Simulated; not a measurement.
# AgHSe2, r2SCAN: a self-consistent calculation at fixed positions

Program: an electronic-structure code (development build), plane waves with its own PAW datasets. The cell is a known structure type with other elements put in, then strained and with its atoms displaced. It was generated, and needn't be a real material.

## Input

Lengths are in Å, energies in eV and positions fractional. Keys for the starting density, mixing and convergence are left out.

```yaml
crystal:
  lattice:
    - [1.795395, 3.128489, 0.015488]
    - [-1.869039, 3.171008, -0.007047]
    - [-1.80169, 1.080428, 6.544868]
  atoms:
    - { symbol: Ag, position: [0.153444, 0.647902, 0.453687] }
    - { symbol: H, position: [0.07345, 0.018443, 0.017663] }
    - { symbol: Se, position: [0.268504, 0.541908, 0.810198] }
    - { symbol: Se, position: [0.717752, 0.50641, 0.188473] }
kpoints:
  mp_grid: { grid: [6, 6, 3], shift: [0.5, 0.0, 0.5] }
magnetization:
  spin_polarized: false
scf:
  occupations: { method: fermi_dirac }
  lower_state_search: "off"
hamiltonian:
  pseudopotentials: { kind: paw }
  xc: r2scan
basis:
  ecutwfc: 500
```

## Result

- Free energy: -18573.2168 eV per cell, -4643.3042 eV per atom (its zero depends on the PAW datasets)
- Energy extrapolated to zero smearing: -18573.1640 eV per cell
- Valence electrons: 52
- k-points at the start of the run: 54
- Spin: not polarised

Electrons near each atom are the smooth valence density's integral over a sphere (radii in Å: Ag 1.40, H 0.66, Se 1.40). The spheres may overlap, only waves up to 11 Å⁻¹ are summed, and the values aren't ionic charges.

| Atom | Electrons |
|---|---|
| Ag 1 | 18.05 |
| H 2 | 0.43 |
| Se 3 | 14.80 |
| Se 4 | 14.84 |

Long-wave Fourier components of the smooth valence density, as its integral over the cell times exp(-iG·r), in electrons:

| h k l | d, Å | Re | Im |
|---|---|---|---|
| 0 0 1 | 6.554 | -4.77 | -4.96 |
| 0 0 2 | 3.277 | -4.74 | 7.06 |
| 0 1 1 | 3.153 | 0.59 | -6.34 |
| 1 1 0 | 3.108 | 10.5 | 11.3 |
| 1 0 0 | 3.102 | 4.36 | -11.0 |
| 0 1 0 | 3.051 | -28.5 | 13.4 |
| 1 1 1 | 3.002 | -17.1 | -11.2 |
| 1 0 -1 | 2.976 | -24.4 | 10.9 |
| 0 1 2 | 2.670 | 2.31 | 1.94 |
| 1 0 1 | 2.658 | 8.49 | 7.70 |
| 1 1 -1 | 2.648 | 13.4 | -11.8 |
| 0 1 -1 | 2.494 | -0.81 | -9.40 |
| 1 1 2 | 2.462 | -18.5 | 11.6 |
| 1 0 -2 | 2.437 | -9.87 | -11.1 |

This state isn't known to be the ground state.
